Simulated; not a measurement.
# Th6Ge4, a composed functional: a self-consistent calculation at fixed positions

Program: an electronic-structure code (development build), plane waves with its own PAW datasets. The cell is strained, with displaced atoms. It was generated, and needn't be a real material.

## Input

Lengths are in Å, energies in eV and positions fractional. Keys for the starting density, mixing and convergence are left out.

```yaml
crystal:
  lattice:
    - [7.852146, 0.089307, 0.099559]
    - [0.089307, 7.976069, -0.11566]
    - [0.052516, -0.061008, 4.128296]
  atoms:
    - { symbol: Th, position: [0.012527, 0.998977, 0.014897] }
    - { symbol: Th, position: [0.491923, 0.499433, 0.991016] }
    - { symbol: Th, position: [0.198262, 0.682728, 0.504773] }
    - { symbol: Th, position: [0.329728, 0.172255, 0.511149] }
    - { symbol: Th, position: [0.816887, 0.323567, 0.484384] }
    - { symbol: Th, position: [0.683923, 0.814958, 0.496018] }
    - { symbol: Ge, position: [0.395758, 0.899058, 0.012939] }
    - { symbol: Ge, position: [0.119508, 0.382886, 0.009411] }
    - { symbol: Ge, position: [0.619907, 0.107113, 0.997094] }
    - { symbol: Ge, position: [0.897201, 0.60645, 0.978595] }
kpoints:
  mp_grid: { grid: [3, 3, 4], shift: [0.5, 0.5, 0.0] }
magnetization:
  spin_polarized: false
scf:
  occupations: { method: cold, width: 0.0259 }
  lower_state_search: "off"
hamiltonian:
  pseudopotentials: { kind: paw }
  xc: { exchange: r2scan, correlation: pbe }
basis:
  ecutwfc: 500
```

## Result

- Free energy: -96670.6296 eV per cell, -9667.0630 eV per atom (its zero depends on the PAW datasets)
- Energy extrapolated to zero smearing: -96670.6291 eV per cell
- Valence electrons: 128
- k-points at the start of the run: 19
- Spin: not polarised

Electrons near each atom are the smooth valence density's integral over a sphere (radii in Å: Th 1.40, Ge 1.40). The spheres may overlap, only waves up to 11 Å⁻¹ are summed, and the values aren't ionic charges.

| Atom | Electrons |
|---|---|
| Th 1 | 8.59 |
| Th 2 | 8.63 |
| Th 3 | 8.59 |
| Th 4 | 8.61 |
| Th 5 | 8.56 |
| Th 6 | 8.57 |
| Ge 7 | 13.31 |
| Ge 8 | 13.22 |
| Ge 9 | 13.25 |
| Ge 10 | 13.19 |

Long-wave Fourier components of the smooth valence density, as its integral over the cell times exp(-iG·r), in electrons:

| h k l | d, Å | Re | Im |
|---|---|---|---|
| 0 1 0 | 7.972 | 0.91 | -0.53 |
| 1 0 0 | 7.849 | -1.50 | -1.35 |
| 1 1 0 | 5.659 | -18.5 | -0.05 |
| 1 -1 0 | 5.529 | -18.6 | 0.39 |
| 0 0 1 | 4.126 | 32.6 | -0.24 |
| 0 2 0 | 3.986 | 6.46 | -0.20 |
| 2 0 0 | 3.924 | 3.30 | 0.38 |
| 0 1 -1 | 3.709 | 1.50 | 0.51 |
| 1 0 1 | 3.692 | -0.04 | -0.65 |
| 0 1 1 | 3.621 | -0.19 | -2.94 |
| 1 0 -1 | 3.614 | 1.74 | -0.93 |
| 1 2 0 | 3.588 | 11.2 | -0.52 |
| 2 1 0 | 3.554 | -12.4 | -0.28 |
| 1 -2 0 | 3.521 | -13.6 | -0.48 |

This state isn't known to be the ground state.
